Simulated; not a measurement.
# S4Ge2, r2SCAN: a self-consistent calculation at fixed positions

Program: an electronic-structure code (development build), plane waves with its own PAW datasets. The cell is strained, with displaced atoms. It was generated, and needn't be a real material.

## Input

Lengths are in Å, energies in eV and positions fractional. Keys for the starting density, mixing and convergence are left out.

```yaml
crystal:
  lattice:
    - [0.17269, 5.733205, -0.175209]
    - [5.410646, 0.17269, -0.197658]
    - [2.956557, 3.09911, -4.672404]
  atoms:
    - { symbol: S, position: [0.342174, 0.359828, 0.783009] }
    - { symbol: S, position: [0.636723, 0.136576, 0.238876] }
    - { symbol: S, position: [0.883994, 0.894132, 0.730465] }
    - { symbol: S, position: [0.132321, 0.662984, 0.219701] }
    - { symbol: Ge, position: [0.019714, 0.003796, 0.982439] }
    - { symbol: Ge, position: [0.744043, 0.239325, 0.493772] }
kpoints:
  mp_grid: { grid: [4, 4, 4], shift: [0.5, 0.5, 0.0] }
magnetization:
  spin_polarized: false
scf:
  occupations: { method: fermi_dirac, width: 0.0459 }
  lower_state_search: "off"
hamiltonian:
  pseudopotentials: { kind: paw }
  xc: r2scan
basis:
  ecutwfc: 500
```

## Result

- Free energy: -12230.2277 eV per cell, -2038.3713 eV per atom (its zero depends on the PAW datasets)
- Energy extrapolated to zero smearing: -12230.2277 eV per cell
- Valence electrons: 52
- k-points at the start of the run: 32
- Spin: not polarised

Electrons near each atom are the smooth valence density's integral over a sphere (radii in Å: S 1.32, Ge 1.40). The spheres may overlap, only waves up to 11 Å⁻¹ are summed, and the values aren't ionic charges.

| Atom | Electrons |
|---|---|
| S 1 | 5.45 |
| S 2 | 5.29 |
| S 3 | 5.35 |
| S 4 | 5.47 |
| Ge 5 | 13.62 |
| Ge 6 | 13.11 |

Long-wave Fourier components of the smooth valence density, as the integral over the cell of the density times exp(-iG·r), in electrons:

| h k l | d, Å | Re | Im |
|---|---|---|---|
| 1 0 1 | 4.953 | 12.9 | -12.5 |
| 0 1 1 | 4.769 | 10.1 | 12.0 |
| 1 0 0 | 4.691 | 12.0 | 9.40 |
| 0 1 0 | 4.481 | 13.3 | -11.8 |
| 0 0 1 | 4.471 | 1.37 | 0.76 |
| 1 1 1 | 4.043 | 0.10 | -2.82 |
| 1 -1 0 | 3.813 | 0.04 | -0.83 |
| 1 1 2 | 3.151 | 19.7 | -8.94 |
| 1 -1 -1 | 2.916 | 19.2 | -12.4 |
| 1 -1 1 | 2.887 | 17.4 | 9.63 |
| 1 1 0 | 2.866 | 19.3 | 8.87 |
| 2 0 1 | 2.858 | 8.94 | -0.89 |
| 1 0 2 | 2.710 | 8.06 | 8.58 |
| 0 2 1 | 2.696 | 9.52 | 3.14 |

This state isn't known to be the ground state.
